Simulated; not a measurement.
# CdRb2Se2O6, a composed functional: a self-consistent calculation at fixed positions

Program: an electronic-structure code (development build), plane waves with its own PAW datasets. The cell matches entry 1560328 of the Crystallography Open Database, at 1.031 times its volume per atom.

## Input

Lengths are in Å, energies in eV and positions fractional. Keys for the starting density, mixing and convergence are left out.

```yaml
crystal:
  lattice:
    - [5.809436, 0.0, 0.0]
    - [-2.904718, 5.031123, 0.0]
    - [-2.904718, 1.677041, 6.623593]
  atoms:
    - { symbol: Cd, position: [0.0, 0.0, 0.0] }
    - { symbol: Rb, position: [0.8038, 0.1962, 0.4113] }
    - { symbol: Rb, position: [0.1962, 0.8038, 0.5887] }
    - { symbol: Se, position: [0.62695, 0.37305, 0.88075] }
    - { symbol: Se, position: [0.37305, 0.62695, 0.11925] }
    - { symbol: O, position: [0.74441, 0.25559, 0.77203] }
    - { symbol: O, position: [0.74441, 0.71679, 0.77203] }
    - { symbol: O, position: [0.28321, 0.25559, 0.77203] }
    - { symbol: O, position: [0.25559, 0.74441, 0.22797] }
    - { symbol: O, position: [0.71679, 0.74441, 0.22797] }
    - { symbol: O, position: [0.25559, 0.28321, 0.22797] }
kpoints:
  mp_grid: { grid: [4, 4, 3], shift: [0.0, 0.0, 0.5] }
magnetization:
  spin_polarized: false
scf:
  occupations: { method: methfessel_paxton, width: 0.1578 }
  lower_state_search: "off"
hamiltonian:
  pseudopotentials: { kind: paw }
  xc: { exchange: { slater: 0.7, rpbe: 0.3 }, correlation: pbesol }
basis:
  ecutwfc: 420
```

## Result

- Free energy: -28602.1576 eV per cell, -2600.1961 eV per atom (its zero depends on the PAW datasets)
- Energy extrapolated to zero smearing: -28602.1576 eV per cell
- Valence electrons: 106
- k-points at the start of the run: 17
- Spin: not polarised

Electrons near each atom are the smooth valence density's integral over a sphere (radii in Å: Cd 1.40, Rb 1.40, Se 1.40, O 0.95). The spheres may overlap, only waves up to 11 Å⁻¹ are summed, and the values aren't ionic charges.

| Atom | Electrons |
|---|---|
| Cd 1 | 18.61 |
| Rb 2 | 7.43 |
| Rb 3 | 7.43 |
| Se 4 | 16.81 |
| Se 5 | 16.81 |
| O 6 | 5.68 |
| O 7 | 5.68 |
| O 8 | 5.68 |
| O 9 | 5.68 |
| O 10 | 5.68 |
| O 11 | 5.68 |

Long-wave Fourier components of the smooth valence density, as its integral over the cell times exp(-iG·r), in electrons:

| h k l | d, Å | Re | Im |
|---|---|---|---|
| 0 0 1 | 6.624 | 31.3 | 0.00 |
| 0 1 0 | 4.877 | -0.51 | 0.00 |
| 1 0 0 | 4.877 | -0.51 | 0.00 |
| 1 -1 -1 | 4.877 | -0.53 | 0.00 |
| 1 0 -1 | 4.489 | 16.5 | 0.00 |
| 0 1 1 | 4.489 | 16.5 | 0.00 |
| 1 -1 0 | 4.489 | 16.5 | 0.00 |
| 0 1 -1 | 3.535 | -16.4 | 0.00 |
| 1 0 1 | 3.535 | -16.4 | 0.00 |
| 1 -1 -2 | 3.535 | -16.4 | 0.00 |
| 0 0 2 | 3.312 | -7.09 | 0.00 |
| 0 1 2 | 3.119 | 41.6 | 0.00 |
| 1 0 -2 | 3.119 | 41.6 | 0.00 |
| 1 -1 1 | 3.119 | 41.6 | 0.00 |

This state isn't known to be the ground state.
